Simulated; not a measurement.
# RuW, PBE: a self-consistent calculation at fixed positions

Program: an electronic-structure code (development build), plane waves with its own PAW datasets. The system is an isolated atom, molecule or cluster in a periodic box.

## Input

Lengths are in Å, energies in eV and positions fractional. Keys for the starting density, mixing and convergence are left out.

```yaml
crystal:
  lattice:
    - [11.083109, 0.0, 0.0]
    - [0.0, 10.698301, 0.0]
    - [0.0, 0.0, 8.373732]
  atoms:
    - { symbol: Ru, position: [0.136182, 0.651131, 0.433605] }
    - { symbol: W, position: [0.407303, 0.874749, 0.284721] }
kpoints:
  mp_grid: { grid: [1, 1, 1], shift: [0.0, 0.0, 0.0] }
magnetization:
  spin_polarized: false
scf:
  occupations: { method: fermi_dirac }
  lower_state_search: "off"
hamiltonian:
  pseudopotentials: { kind: paw }
  xc: pbe
basis:
  ecutwfc: 420
```

## Result

- Free energy: -16245.2544 eV per cell, -8122.6272 eV per atom (its zero depends on the PAW datasets)
- Energy extrapolated to zero smearing: -16244.7192 eV per cell
- Valence electrons: 30
- k-points at the start of the run: 1
- Spin: not polarised

Electrons near each atom are the smooth valence density's integral over a sphere (radii in Å: Ru 1.40, W 1.40). The spheres may overlap, only waves up to 11 Å⁻¹ are summed, and the values aren't ionic charges.

| Atom | Electrons |
|---|---|
| Ru 1 | 14.54 |
| W 2 | 11.77 |

Long-wave Fourier components of the smooth valence density, as its integral over the cell times exp(-iG·r), in electrons:

| h k l | d, Å | Re | Im |
|---|---|---|---|
| 1 0 0 | 11.083 | -1.06 | -18.9 |
| 0 1 0 | 10.698 | 0.45 | 21.8 |
| 0 0 1 | 8.374 | -16.3 | -18.4 |
| 1 1 0 | 7.697 | 1.07 | 1.97 |
| 1 -1 0 | 7.697 | -26.7 | 1.15 |
| 1 0 1 | 6.681 | -17.2 | 17.2 |
| 1 0 -1 | 6.681 | 4.54 | 5.32 |
| 0 1 1 | 6.594 | 18.6 | -17.2 |
| 0 1 -1 | 6.594 | -7.29 | -7.56 |
| 1 1 1 | 5.667 | -7.90 | -8.88 |
| 1 1 -1 | 5.667 | 2.97 | -10.5 |
| 1 -1 1 | 5.667 | 16.5 | 17.0 |
| 1 -1 -1 | 5.667 | 13.1 | -15.6 |
| 2 0 0 | 5.542 | 2.38 | -3.08 |

This state isn't known to be the ground state.
